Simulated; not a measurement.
# Pt2Ta2N2, a composed functional: a self-consistent calculation at fixed positions

Program: an electronic-structure code (development build), plane waves with its own PAW datasets. The cell is a known structure type with other elements put in, then strained and with its atoms displaced. It was generated, and needn't be a real material.

## Input

Lengths are in Å, energies in eV and positions fractional. Keys for the starting density, mixing and convergence are left out.

```yaml
crystal:
  lattice:
    - [3.065644, -0.003373, 0.001219]
    - [-0.003373, 3.06108, 0.004906]
    - [0.003086, 0.012421, 7.756082]
  atoms:
    - { symbol: Pt, position: [0.000854, 0.480576, 0.903696] }
    - { symbol: Pt, position: [0.494197, 0.989007, 0.095515] }
    - { symbol: Ta, position: [0.017573, 0.477161, 0.343494] }
    - { symbol: Ta, position: [0.506414, 0.00364, 0.673246] }
    - { symbol: "N", position: [0.994139, 0.484439, 0.619268] }
    - { symbol: "N", position: [0.49989, 0.982244, 0.380941] }
kpoints:
  mp_grid: { grid: [6, 6, 3], shift: [0.5, 0.5, 0.0] }
magnetization:
  spin_polarized: false
scf:
  occupations: { method: fermi_dirac }
  lower_state_search: "off"
hamiltonian:
  pseudopotentials: { kind: paw }
  xc:
    exchange: { pbe: { weight: 1.0, kappa: 1.058, mu: 0.1482 } }
    correlation: pbesol
basis:
  ecutwfc: 420
```

## Result

- Free energy: -45312.9412 eV per cell, -7552.1569 eV per atom (its zero depends on the PAW datasets)
- Energy extrapolated to zero smearing: -45312.8990 eV per cell
- Valence electrons: 72
- k-points at the start of the run: 54
- Spin: not polarised

Electrons near each atom are the smooth valence density's integral over a sphere (radii in Å: Pt 1.40, Ta 1.40, N 1.02). The spheres may overlap, only waves up to 11 Å⁻¹ are summed, and the values aren't ionic charges.

| Atom | Electrons |
|---|---|
| Pt 1 | 17.37 |
| Pt 2 | 17.30 |
| Ta 3 | 11.53 |
| Ta 4 | 11.50 |
| N 5 | 5.09 |
| N 6 | 5.08 |

Long-wave Fourier components of the smooth valence density, as its integral over the cell times exp(-iG·r), in electrons:

| h k l | d, Å | Re | Im |
|---|---|---|---|
| 0 0 1 | 7.756 | 8.75 | 0.69 |
| 0 0 2 | 3.878 | 2.00 | 0.90 |
| 1 0 0 | 3.066 | -0.03 | -0.82 |
| 0 1 0 | 3.061 | 0.12 | -1.67 |
| 1 0 1 | 2.852 | -1.63 | 5.40 |
| 0 1 1 | 2.850 | 1.58 | -5.45 |
| 1 0 -1 | 2.850 | 0.51 | -5.77 |
| 0 1 -1 | 2.844 | -0.39 | 5.60 |
| 0 0 3 | 2.585 | 9.85 | -1.77 |
| 0 1 2 | 2.406 | 0.67 | -18.5 |
| 1 0 2 | 2.406 | 1.35 | 18.8 |
| 1 0 -2 | 2.404 | 0.30 | -18.8 |
| 0 1 -2 | 2.399 | -2.29 | 18.8 |
| 1 -1 0 | 2.168 | -27.0 | 2.64 |

This state isn't known to be the ground state.
